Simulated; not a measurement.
# Ni2S2, PBEsol +U: a self-consistent calculation at fixed positions

Program: an electronic-structure code (development build), plane waves with its own PAW datasets. The cell is a known structure type with other elements put in, at an estimated volume. It was generated, and needn't be a real material.

## Input

Lengths are in Å, energies in eV and positions fractional. Keys for the starting density, mixing and convergence are left out.

```yaml
crystal:
  lattice:
    - [2.48618924, 2.48618924, 0.0]
    - [-2.48618924, 2.48618924, 0.0]
    - [0.0, 0.0, 4.97237849]
  atoms:
    - { symbol: Ni, position: [0.0, 0.0, 0.0], spin: 2.0 }
    - { symbol: Ni, position: [0.5, 0.5, 0.5], spin: 2.0 }
    - { symbol: S, position: [0.0, 0.0, 0.5] }
    - { symbol: S, position: [0.5, 0.5, 0.0] }
kpoints:
  mp_grid: { grid: [5, 5, 4], shift: [0.0, 0.0, 0.5] }
magnetization:
  spin_polarized: true
scf:
  occupations: { method: fermi_dirac, width: 0.0152 }
hamiltonian:
  pseudopotentials: { kind: paw }
  xc: pbesol
  hubbard:
    projectors: all-electron-ortho-atomic
    sites: [{ species: Ni, l: d, u_eff: 3.75 }]
basis:
  ecutwfc: 420
```

## Result

- Free energy: -13377.2842 eV per cell, -3344.3210 eV per atom (its zero depends on the PAW datasets)
- Energy extrapolated to zero smearing: -13377.2842 eV per cell
- Valence electrons: 48
- k-points at the start of the run: 50 (the crystal's symmetry wasn't imposed)
- Spin: collinear
- Total spin moment of the cell: about 3.2 μB

Electrons near each atom are the smooth valence density's integral over a sphere (radii in Å: Ni 1.38, S 1.32). The spheres may overlap, only waves up to 11 Å⁻¹ are summed, and the values aren't ionic charges. The spin moments are the program's own, from other spheres that don't overlap.

| Atom | Electrons | Spin moment, μB |
|---|---|---|
| Ni 1 | 17.34 | 1.33 |
| Ni 2 | 17.34 | 1.33 |
| S 3 | 5.34 | 0.18 |
| S 4 | 5.34 | 0.18 |

Long-wave Fourier components of the smooth valence density, as the integral over the cell of the density times exp(-iG·r), in electrons:

| h k l | d, Å | Re | Im |
|---|---|---|---|
| 0 1 1 | 2.871 | 21.6 | 0.00 |
| 0 1 -1 | 2.871 | 21.6 | 0.00 |
| 1 0 1 | 2.871 | 21.6 | 0.00 |
| 1 0 -1 | 2.871 | 21.6 | 0.00 |
| 0 0 2 | 2.486 | 27.8 | 0.00 |
| 1 1 0 | 2.486 | 27.8 | 0.00 |
| 1 -1 0 | 2.486 | 27.8 | 0.00 |
| 1 1 1 | 2.224 | 0.04 | 0.00 |
| 1 1 -1 | 2.224 | 0.04 | 0.00 |
| 1 -1 1 | 2.224 | -0.04 | 0.00 |
| 1 -1 -1 | 2.224 | -0.04 | 0.00 |
| 1 1 2 | 1.758 | 19.4 | 0.00 |
| 1 1 -2 | 1.758 | 19.4 | 0.00 |
| 1 -1 2 | 1.758 | 19.4 | 0.00 |

This state isn't known to be the ground state.
